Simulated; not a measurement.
# Ru6Al2Ni, PBE: a self-consistent calculation at fixed positions

Program: an electronic-structure code (development build), plane waves with its own PAW datasets. The cell is a known structure type with other elements put in, then strained and with its atoms displaced. It was generated, and needn't be a real material.

## Input

Lengths are in Å, energies in eV and positions fractional. Keys for the starting density, mixing and convergence are left out.

```yaml
crystal:
  lattice:
    - [7.472963, 0.095466, 0.163544]
    - [-3.653805, 6.199901, -0.019982]
    - [0.069383, 0.030269, 3.194926]
  atoms:
    - { symbol: Ru, position: [0.223817, 0.996802, 0.500641] }
    - { symbol: Ru, position: [0.765087, 0.748982, 0.474633] }
    - { symbol: Ru, position: [0.980732, 0.22786, 0.467342] }
    - { symbol: Al, position: [0.324966, 0.639748, 0.471432] }
    - { symbol: Al, position: [0.65061, 0.309289, 0.536305] }
    - { symbol: Ni, position: [0.02425, 0.021758, 0.990275] }
    - { symbol: Ru, position: [0.628167, 0.028318, 0.005421] }
    - { symbol: Ru, position: [0.411545, 0.402757, 0.002059] }
    - { symbol: Ru, position: [0.000812, 0.614835, 0.992095] }
kpoints:
  mp_grid: { grid: [3, 3, 6], shift: [0.5, 0.0, 0.0] }
magnetization:
  spin_polarized: false
scf:
  occupations: { method: fermi_dirac }
  lower_state_search: "off"
hamiltonian:
  pseudopotentials: { kind: paw }
  xc: pbe
basis:
  ecutwfc: 420
```

## Result

- Free energy: -42182.4015 eV per cell, -4686.9335 eV per atom (its zero depends on the PAW datasets)
- Energy extrapolated to zero smearing: -42182.1236 eV per cell
- Valence electrons: 120
- k-points at the start of the run: 28
- Spin: not polarised

Electrons near each atom are the smooth valence density's integral over a sphere (radii in Å: Ru 1.40, Al 1.40, Ni 1.38). The spheres may overlap, only waves up to 11 Å⁻¹ are summed, and the values aren't ionic charges.

| Atom | Electrons |
|---|---|
| Ru 1 | 15.07 |
| Ru 2 | 14.85 |
| Ru 3 | 15.04 |
| Al 4 | 2.04 |
| Al 5 | 2.29 |
| Ni 6 | 18.55 |
| Ru 7 | 14.90 |
| Ru 8 | 14.89 |
| Ru 9 | 14.81 |

Long-wave Fourier components of the smooth valence density, as its integral over the cell times exp(-iG·r), in electrons:

| h k l | d, Å | Re | Im |
|---|---|---|---|
| 1 0 0 | 6.481 | 24.4 | 1.82 |
| 1 -1 0 | 6.338 | 23.2 | -3.15 |
| 0 1 0 | 6.245 | 22.2 | -3.50 |
| 2 -1 0 | 3.733 | -10.2 | -7.70 |
| 1 1 0 | 3.676 | -0.37 | 2.64 |
| 1 -2 0 | 3.598 | -11.8 | 3.67 |
| 2 0 0 | 3.241 | 17.4 | -4.47 |
| 0 0 1 | 3.192 | 13.1 | -2.74 |
| 2 -2 0 | 3.169 | 18.0 | -5.53 |
| 0 2 0 | 3.123 | 17.2 | -10.5 |
| 1 0 1 | 2.919 | -1.14 | -1.77 |
| 1 -1 1 | 2.883 | 0.26 | -1.29 |
| 0 1 1 | 2.864 | -2.87 | -2.86 |
| 0 1 -1 | 2.821 | -1.67 | -2.95 |

This state isn't known to be the ground state.
